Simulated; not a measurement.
# F10Tl2B2, a composed functional: a self-consistent calculation at fixed positions

Program: an electronic-structure code (development build), plane waves with its own PAW datasets. The cell is a known structure type with other elements put in, then strained and with its atoms displaced. It was generated, and needn't be a real material.

## Input

Lengths are in Å, energies in eV and positions fractional. Keys for the starting density, mixing and convergence are left out.

```yaml
crystal:
  lattice:
    - [6.805299, -0.004452, -0.042045]
    - [-0.004452, 6.736815, -0.018432]
    - [-0.025176, -0.011037, 4.039585]
  atoms:
    - { symbol: F, position: [0.314607, 0.591626, 0.193192] }
    - { symbol: F, position: [0.912267, 0.311885, 0.200843] }
    - { symbol: F, position: [0.18516, 0.900857, 0.193211] }
    - { symbol: F, position: [0.59296, 0.190121, 0.196213] }
    - { symbol: F, position: [0.689771, 0.409822, 0.799833] }
    - { symbol: F, position: [0.097376, 0.687813, 0.796514] }
    - { symbol: F, position: [0.807526, 0.087273, 0.800443] }
    - { symbol: F, position: [0.406546, 0.813008, 0.796656] }
    - { symbol: F, position: [0.24628, 0.245375, 0.691381] }
    - { symbol: F, position: [0.751233, 0.747147, 0.31725] }
    - { symbol: Tl, position: [0.249143, 0.244276, 0.197525] }
    - { symbol: Tl, position: [0.744419, 0.752335, 0.810109] }
    - { symbol: B, position: [0.247654, 0.750764, 0.010812] }
    - { symbol: B, position: [0.747916, 0.244513, 0.992916] }
kpoints:
  mp_grid: { grid: [3, 3, 5], shift: [0.5, 0.5, 0.5] }
magnetization:
  spin_polarized: false
scf:
  occupations: { method: fermi_dirac }
  lower_state_search: "off"
hamiltonian:
  pseudopotentials: { kind: paw }
  xc: { exchange: r2scan, correlation: pbesol }
basis:
  ecutwfc: 500
```

## Result

- Free energy: -31378.6507 eV per cell, -2241.3322 eV per atom (its zero depends on the PAW datasets)
- Energy extrapolated to zero smearing: -31378.6157 eV per cell
- Valence electrons: 102
- k-points at the start of the run: 23
- Spin: not polarised

Electrons near each atom are the smooth valence density's integral over a sphere (radii in Å: F 0.96, Tl 1.40, B 1.15). The spheres may overlap, only waves up to 11 Å⁻¹ are summed, and the values aren't ionic charges.

| Atom | Electrons |
|---|---|
| F 1 | 6.90 |
| F 2 | 6.85 |
| F 3 | 6.95 |
| F 4 | 6.89 |
| F 5 | 6.88 |
| F 6 | 6.89 |
| F 7 | 6.91 |
| F 8 | 6.86 |
| F 9 | 6.80 |
| F 10 | 6.79 |
| Tl 11 | 11.41 |
| Tl 12 | 11.41 |
| B 13 | 6.38 |
| B 14 | 5.87 |

Long-wave Fourier components of the smooth valence density, as its integral over the cell times exp(-iG·r), in electrons:

| h k l | d, Å | Re | Im |
|---|---|---|---|
| 1 0 0 | 6.805 | -0.18 | -0.20 |
| 0 1 0 | 6.737 | 0.52 | 0.44 |
| 1 -1 0 | 4.791 | 2.48 | 0.25 |
| 1 1 0 | 4.784 | -2.47 | -0.56 |
| 0 0 1 | 4.039 | 20.0 | 0.25 |
| 1 0 -1 | 3.493 | 12.0 | 0.31 |
| 0 1 -1 | 3.473 | 12.6 | -0.27 |
| 0 1 1 | 3.456 | -12.2 | 0.54 |
| 1 0 1 | 3.455 | -12.5 | -0.76 |
| 2 0 0 | 3.402 | -37.1 | -1.28 |
| 0 2 0 | 3.368 | -36.7 | -0.50 |
| 1 1 -1 | 3.106 | 8.78 | 0.44 |
| 1 -1 -1 | 3.095 | -7.92 | 0.45 |
| 1 -1 1 | 3.081 | -8.98 | -0.18 |

This state isn't known to be the ground state.
